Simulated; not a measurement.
# Fe4O4Cl4, r2SCAN: a self-consistent calculation at fixed positions

Program: an electronic-structure code (development build), plane waves with its own PAW datasets. The cell matches entry 9009191 of the Crystallography Open Database, at 0.962 times its volume per atom.

## Input

Lengths are in Å, energies in eV and positions fractional. Keys for the starting density, mixing and convergence are left out.

```yaml
crystal:
  lattice:
    - [3.70122762, 0.0, 7.55050435]
    - [0.0, 3.25708031, 0.0]
    - [3.70122762, 0.0, -7.55050435]
  atoms:
    - { symbol: Fe, position: [0.0485, 0.5, 0.9515], spin: -4.85 }
    - { symbol: Fe, position: [0.5485, 0.5, 0.4515], spin: 4.85 }
    - { symbol: Fe, position: [0.2015, 0.0, 0.2985], spin: -4.85 }
    - { symbol: Fe, position: [0.7015, 0.0, 0.7985], spin: 4.85 }
    - { symbol: O, position: [0.4585, 0.0, 0.5415], spin: 0.6 }
    - { symbol: O, position: [0.9585, 0.0, 0.0415], spin: 0.6 }
    - { symbol: O, position: [0.2915, 0.5, 0.2085], spin: 0.6 }
    - { symbol: O, position: [0.7915, 0.5, 0.7085], spin: 0.6 }
    - { symbol: Cl, position: [0.1525, 0.0, 0.8475], spin: 0.6 }
    - { symbol: Cl, position: [0.6525, 0.0, 0.3475], spin: 0.6 }
    - { symbol: Cl, position: [0.0975, 0.5, 0.4025], spin: 0.6 }
    - { symbol: Cl, position: [0.5975, 0.5, 0.9025], spin: 0.6 }
kpoints:
  mp_grid: { grid: [3, 6, 3], shift: [0.5, 0.5, 0.5] }
magnetization:
  spin_polarized: true
scf:
  occupations: { method: gaussian, width: 0.1582 }
  lower_state_search: "off"
hamiltonian:
  pseudopotentials: { kind: paw }
  xc: r2scan
basis:
  ecutwfc: 500
```

## Result

- Free energy: -24556.1514 eV per cell, -2046.3459 eV per atom (its zero depends on the PAW datasets)
- Valence electrons: 116
- Spin: collinear
- Total spin moment of the cell: about 0.0 μB

Electrons near each atom are the smooth valence density's integral over a sphere (radii in Å: Fe 1.40, O 0.95, Cl 1.28). The spheres may overlap, only waves up to 11 Å⁻¹ are summed, and the values aren't ionic charges. The spin moments are the program's own, from other spheres that don't overlap.

| Atom | Electrons | Spin moment, μB |
|---|---|---|
| Fe 1 | 16.22 | -3.62 |
| Fe 2 | 16.22 | 3.62 |
| Fe 3 | 16.22 | -3.62 |
| Fe 4 | 16.22 | 3.62 |
| O 5 | 5.82 | 0.17 |
| O 6 | 5.82 | -0.17 |
| O 7 | 5.82 | -0.17 |
| O 8 | 5.82 | 0.17 |
| Cl 9 | 6.34 | -0.21 |
| Cl 10 | 6.34 | 0.21 |
| Cl 11 | 6.34 | -0.21 |
| Cl 12 | 6.34 | 0.21 |

Long-wave Fourier components of the smooth valence density, as its integral over the cell times exp(-iG·r), in electrons:

| h k l | d, Å | Re | Im |
|---|---|---|---|
| 1 0 -1 | 7.551 | 60.0 | 0.00 |
| 2 0 -2 | 3.775 | 13.1 | 0.00 |
| 0 0 2 | 3.323 | 0.00 | 32.4 |
| 2 0 0 | 3.323 | 0.00 | -32.4 |
| 1 1 -1 | 2.991 | 0.00 | 21.2 |
| 1 -1 -1 | 2.991 | 0.00 | 21.2 |
| 1 0 -3 | 2.643 | 0.00 | -17.9 |
| 3 0 -1 | 2.643 | 0.00 | -17.9 |
| 3 0 -3 | 2.517 | -1.37 | 0.00 |
| 2 1 -2 | 2.466 | 0.00 | 56.9 |
| 2 -1 -2 | 2.466 | 0.00 | 56.9 |
| 1 1 1 | 2.445 | -14.2 | 0.00 |
| 1 -1 1 | 2.445 | -14.2 | 0.00 |
| 0 1 2 | 2.326 | -21.3 | 0.00 |

This state isn't known to be the ground state.
